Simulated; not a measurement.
# Cr2Fe2As2, r2SCAN +U with spin-orbit coupling: a self-consistent calculation at fixed positions

Program: an electronic-structure code (development build), plane waves with its own PAW datasets. The cell is a known structure type with other elements put in, at an estimated volume. It was generated, and needn't be a real material.

## Input

Lengths are in Å, energies in eV and positions fractional. Keys for the starting density, mixing and convergence are left out.

```yaml
crystal:
  lattice:
    - [0.0, 3.587999, 0.0]
    - [3.587999, 0.0, 0.0]
    - [1.794, 1.794, -7.001367]
  atoms:
    - { symbol: Cr, position: [0.32097, 0.32097, 0.35806], spin: 3, spin_axis: [0.24091, 0.24091, -0.94017] }
    - { symbol: Cr, position: [0.67903, 0.67903, 0.64194], spin: -3, spin_axis: [0.24091, 0.24091, -0.94017] }
    - { symbol: Fe, position: [0.5, 0.0, 0.0], spin: 4, spin_axis: [0.24091, 0.24091, -0.94017] }
    - { symbol: Fe, position: [0.0, 0.5, 0.0], spin: -4, spin_axis: [0.24091, 0.24091, -0.94017] }
    - { symbol: As, position: [0.13029, 0.13029, 0.73942] }
    - { symbol: As, position: [0.86971, 0.86971, 0.26058] }
kpoints:
  mp_grid: { grid: [5, 5, 3], shift: [0.0, 0.0, 0.0] }
magnetization:
  noncollinear: true
  spin_orbit: true
scf:
  occupations: { method: fermi_dirac }
hamiltonian:
  pseudopotentials: { kind: paw_fr }
  xc: r2scan
  hubbard:
    projectors: all-electron-ortho-atomic
    sites: [{ species: Fe, l: d, u_eff: 6.33 }]
basis:
  ecutwfc: 500
```

## Result

- Free energy: -25451.2759 eV per cell, -4241.8793 eV per atom (its zero depends on the PAW datasets)
- Energy extrapolated to zero smearing: -25451.2364 eV per cell
- Valence electrons: 90
- k-points at the start of the run: 40
- Spin: spinor wavefunctions
- Total spin moment of the cell: about (0.0, 0.0, 0.0) μB

Electrons near each atom are the smooth valence density's integral over a sphere (radii in Å: Cr 1.40, Fe 1.40, As 1.40). The spheres may overlap, only waves up to 11 Å⁻¹ are summed, and the values aren't ionic charges. The spin moments are the program's own, under a smooth weight round each atom that overlaps its neighbours', so an atom can show some of a neighbour's spin and they needn't add up to the total.

| Atom | Electrons | Spin moment (x, y, z), μB |
|---|---|---|
| Cr 1 | 13.14 | 0.75, 0.75, -2.94 |
| Cr 2 | 13.14 | -0.75, -0.75, 2.94 |
| Fe 3 | 15.76 | 0.63, 0.63, -2.47 |
| Fe 4 | 15.76 | -0.63, -0.63, 2.47 |
| As 5 | 14.47 | 0.01, 0.01, -0.05 |
| As 6 | 14.47 | -0.01, -0.01, 0.05 |

Eigenvalues of the Hubbard occupation matrices (spin and orbital together):

- Fe 3 3d: 0.02 0.03 0.08 0.91 0.92 0.96 0.96 0.97 0.98 0.98
- Fe 4 3d: 0.02 0.03 0.08 0.91 0.92 0.96 0.96 0.97 0.98 0.98

Long-wave Fourier components of the smooth valence density, as its integral over the cell times exp(-iG·r), in electrons:

| h k l | d, Å | Re | Im |
|---|---|---|---|
| 0 0 1 | 7.001 | 11.9 | 0.00 |
| 0 0 2 | 3.501 | -1.46 | 0.00 |
| 0 1 1 | 3.476 | 6.23 | 0.00 |
| 1 0 1 | 3.476 | 6.23 | 0.00 |
| 0 1 0 | 3.476 | 6.23 | -0.01 |
| 1 0 0 | 3.476 | 6.23 | 0.01 |
| 0 1 2 | 2.845 | 2.52 | 0.01 |
| 1 0 2 | 2.845 | 2.52 | -0.01 |
| 0 1 -1 | 2.845 | 2.52 | -0.01 |
| 1 0 -1 | 2.845 | 2.52 | 0.01 |
| 1 -1 0 | 2.537 | 13.8 | 0.00 |
| 1 1 1 | 2.537 | 13.8 | 0.00 |
| 1 1 2 | 2.385 | -30.8 | 0.00 |
| 1 -1 1 | 2.385 | -30.8 | 0.00 |

This state isn't known to be the ground state.
